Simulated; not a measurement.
# Cr2O2S4Nd2, PBE: a self-consistent calculation at fixed positions

Program: an electronic-structure code (development build), plane waves with its own PAW datasets. The cell is strained, with displaced atoms. It was generated, and needn't be a real material.

## Input

Lengths are in Å, energies in eV and positions fractional. Keys for the starting density, mixing and convergence are left out.

```yaml
crystal:
  lattice:
    - [0.001476, 0.01296, 3.656427]
    - [0.03365, -7.909673, -0.027852]
    - [5.700848, 0.002002, 1.830512]
  atoms:
    - { symbol: Cr, position: [0.527487, 0.499325, 0.997589] }
    - { symbol: Cr, position: [0.99462, 0.020526, 0.974409] }
    - { symbol: O, position: [0.866992, 0.940831, 0.335945] }
    - { symbol: O, position: [0.181949, 0.065497, 0.638058] }
    - { symbol: S, position: [0.523676, 0.799014, 0.92236] }
    - { symbol: S, position: [0.48503, 0.187202, 0.063058] }
    - { symbol: Nd, position: [0.273493, 0.770706, 0.488106] }
    - { symbol: Nd, position: [0.724962, 0.212746, 0.503908] }
    - { symbol: S, position: [0.876431, 0.510495, 0.279799] }
    - { symbol: S, position: [0.152928, 0.494514, 0.691956] }
kpoints:
  mp_grid: { grid: [5, 3, 3], shift: [0.0, 0.5, 0.5] }
magnetization:
  spin_polarized: false
scf:
  occupations: { method: fermi_dirac }
  lower_state_search: "off"
hamiltonian:
  pseudopotentials: { kind: paw }
  xc: pbe
basis:
  ecutwfc: 420
```

## Result

- Free energy: -26167.9059 eV per cell, -2616.7906 eV per atom (its zero depends on the PAW datasets)
- Energy extrapolated to zero smearing: -26167.2354 eV per cell
- Valence electrons: 92
- k-points at the start of the run: 23
- Spin: not polarised

Electrons near each atom are the smooth valence density's integral over a sphere (radii in Å: Cr 1.40, O 0.95, S 1.32, Nd 1.40). The spheres may overlap, only waves up to 11 Å⁻¹ are summed, and the values aren't ionic charges.

| Atom | Electrons |
|---|---|
| Cr 1 | 13.30 |
| Cr 2 | 13.62 |
| O 3 | 5.62 |
| O 4 | 5.69 |
| S 5 | 5.35 |
| S 6 | 5.48 |
| Nd 7 | 11.59 |
| Nd 8 | 11.61 |
| S 9 | 5.43 |
| S 10 | 5.46 |

Long-wave Fourier components of the smooth valence density, as its integral over the cell times exp(-iG·r), in electrons:

| h k l | d, Å | Re | Im |
|---|---|---|---|
| 0 1 0 | 7.910 | 7.97 | -1.36 |
| 0 0 1 | 5.700 | 2.15 | 1.21 |
| 0 1 1 | 4.635 | -3.06 | -0.11 |
| 0 1 -1 | 4.613 | -6.02 | -2.54 |
| 0 2 0 | 3.955 | 14.2 | -5.38 |
| 1 0 1 | 3.482 | 2.51 | 3.25 |
| 1 0 0 | 3.481 | 0.84 | 1.10 |
| 0 2 1 | 3.257 | 26.7 | 0.15 |
| 0 2 -1 | 3.242 | 19.0 | -1.84 |
| 1 -1 0 | 3.196 | 7.77 | -0.10 |
| 1 -1 1 | 3.193 | 25.4 | 1.25 |
| 1 1 1 | 3.181 | 8.96 | -2.54 |
| 1 1 0 | 3.176 | 27.5 | -1.68 |
| 0 0 2 | 2.850 | 26.0 | 2.83 |

This state isn't known to be the ground state.
